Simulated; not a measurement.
# Zn2Se2, PBE: a self-consistent calculation at fixed positions

Program: an electronic-structure code (development build), plane waves with its own PAW datasets. The cell is strained, with displaced atoms. It was generated, and needn't be a real material.

## Input

Lengths are in Å, energies in eV and positions fractional. Keys for the starting density, mixing and convergence are left out.

```yaml
crystal:
  lattice:
    - [-2.793623, 5.57746, 2.795262]
    - [2.763966, 0.001318, 2.762968]
    - [2.774199, 2.783475, -0.008915]
  atoms:
    - { symbol: Zn, position: [0.133672, 0.364886, 0.247325] }
    - { symbol: Zn, position: [0.621839, 0.869033, 0.23939] }
    - { symbol: Se, position: [0.994618, 0.000963, 0.986156] }
    - { symbol: Se, position: [0.495743, 0.493135, 0.995717] }
kpoints:
  mp_grid: { grid: [3, 5, 6], shift: [0.0, 0.0, 0.0] }
magnetization:
  spin_polarized: false
scf:
  occupations: { method: cold, width: 0.0355 }
  lower_state_search: "off"
hamiltonian:
  pseudopotentials: { kind: paw }
  xc: pbe
basis:
  ecutwfc: 420
```

## Result

- Free energy: -17578.8632 eV per cell, -4394.7158 eV per atom (its zero depends on the PAW datasets)
- Energy extrapolated to zero smearing: -17578.8632 eV per cell
- Valence electrons: 56
- k-points at the start of the run: 46
- Spin: not polarised

Electrons near each atom are the smooth valence density's integral over a sphere (radii in Å: Zn 1.40, Se 1.40). The spheres may overlap, only waves up to 11 Å⁻¹ are summed, and the values aren't ionic charges.

| Atom | Electrons |
|---|---|
| Zn 1 | 11.43 |
| Zn 2 | 11.42 |
| Se 3 | 15.17 |
| Se 4 | 15.22 |

Long-wave Fourier components of the smooth valence density, as its integral over the cell times exp(-iG·r), in electrons:

| h k l | d, Å | Re | Im |
|---|---|---|---|
| 1 0 0 | 6.447 | -0.56 | -0.46 |
| 1 0 1 | 3.357 | -0.86 | 1.55 |
| 0 1 1 | 3.341 | 0.12 | 0.29 |
| 0 1 0 | 3.338 | 0.18 | -0.73 |
| 2 0 0 | 3.223 | 22.2 | -16.0 |
| 0 0 1 | 3.214 | 23.5 | -16.1 |
| 1 1 1 | 3.200 | 21.3 | 19.7 |
| 1 -1 0 | 3.199 | 23.9 | 17.6 |
| 2 0 1 | 2.786 | 4.52 | 2.32 |
| 1 -1 -1 | 2.776 | 4.65 | 0.83 |
| 1 1 0 | 2.775 | 4.56 | 0.47 |
| 1 0 -1 | 2.557 | 0.10 | -0.67 |
| 2 1 1 | 2.550 | 0.95 | -0.65 |
| 2 -1 0 | 2.549 | 0.83 | -0.42 |

This state isn't known to be the ground state.
